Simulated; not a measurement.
# Sb3TlHf2, r2SCAN: a self-consistent calculation at fixed positions

Program: an electronic-structure code (development build), plane waves with its own PAW datasets. The cell is a known structure type with other elements put in, then strained and with its atoms displaced. It was generated, and needn't be a real material.

## Input

Lengths are in Å, energies in eV and positions fractional. Keys for the starting density, mixing and convergence are left out.

```yaml
crystal:
  lattice:
    - [4.019817, -0.005541, -0.004985]
    - [-0.005541, 4.014214, -0.009592]
    - [-0.010924, -0.021022, 8.750525]
  atoms:
    - { symbol: Sb, position: [0.52183, 0.515498, 0.011059] }
    - { symbol: Tl, position: [0.024903, 0.025569, 0.997172] }
    - { symbol: Hf, position: [0.054499, 0.524444, 0.748415] }
    - { symbol: Hf, position: [0.444277, 0.039819, 0.266243] }
    - { symbol: Sb, position: [0.021247, 0.538729, 0.363601] }
    - { symbol: Sb, position: [0.488185, 0.992267, 0.627637] }
kpoints:
  mp_grid: { grid: [5, 5, 2], shift: [0.0, 0.0, 0.5] }
magnetization:
  spin_polarized: false
scf:
  occupations: { method: fermi_dirac }
  lower_state_search: "off"
hamiltonian:
  pseudopotentials: { kind: paw }
  xc: r2scan
basis:
  ecutwfc: 500
```

## Result

- Free energy: -62423.0030 eV per cell, -10403.8338 eV per atom (its zero depends on the PAW datasets)
- Energy extrapolated to zero smearing: -62422.9613 eV per cell
- Valence electrons: 110
- k-points at the start of the run: 25
- Spin: not polarised

Electrons near each atom are the smooth valence density's integral over a sphere (radii in Å: Sb 1.40, Tl 1.40, Hf 1.40). The spheres may overlap, only waves up to 11 Å⁻¹ are summed, and the values aren't ionic charges.

| Atom | Electrons |
|---|---|
| Sb 1 | 13.35 |
| Tl 2 | 11.65 |
| Hf 3 | 23.88 |
| Hf 4 | 23.95 |
| Sb 5 | 13.25 |
| Sb 6 | 13.21 |

Long-wave Fourier components of the smooth valence density, as its integral over the cell times exp(-iG·r), in electrons:

| h k l | d, Å | Re | Im |
|---|---|---|---|
| 0 0 1 | 8.750 | 4.23 | -1.14 |
| 0 0 2 | 4.375 | -23.0 | 2.51 |
| 1 0 0 | 4.020 | -1.98 | -16.0 |
| 0 1 0 | 4.014 | -2.05 | 0.87 |
| 1 0 -1 | 3.656 | 0.71 | -19.9 |
| 0 1 -1 | 3.655 | 1.83 | 20.2 |
| 1 0 1 | 3.649 | -0.27 | 24.4 |
| 0 1 1 | 3.642 | -10.5 | -23.9 |
| 0 1 -2 | 2.965 | 0.25 | 13.1 |
| 1 0 -2 | 2.964 | -5.01 | -3.38 |
| 1 0 2 | 2.956 | -1.45 | 27.3 |
| 0 1 2 | 2.951 | -0.96 | -11.2 |
| 0 0 3 | 2.917 | 34.5 | -1.08 |
| 1 -1 0 | 2.844 | -32.0 | -7.77 |

This state isn't known to be the ground state.
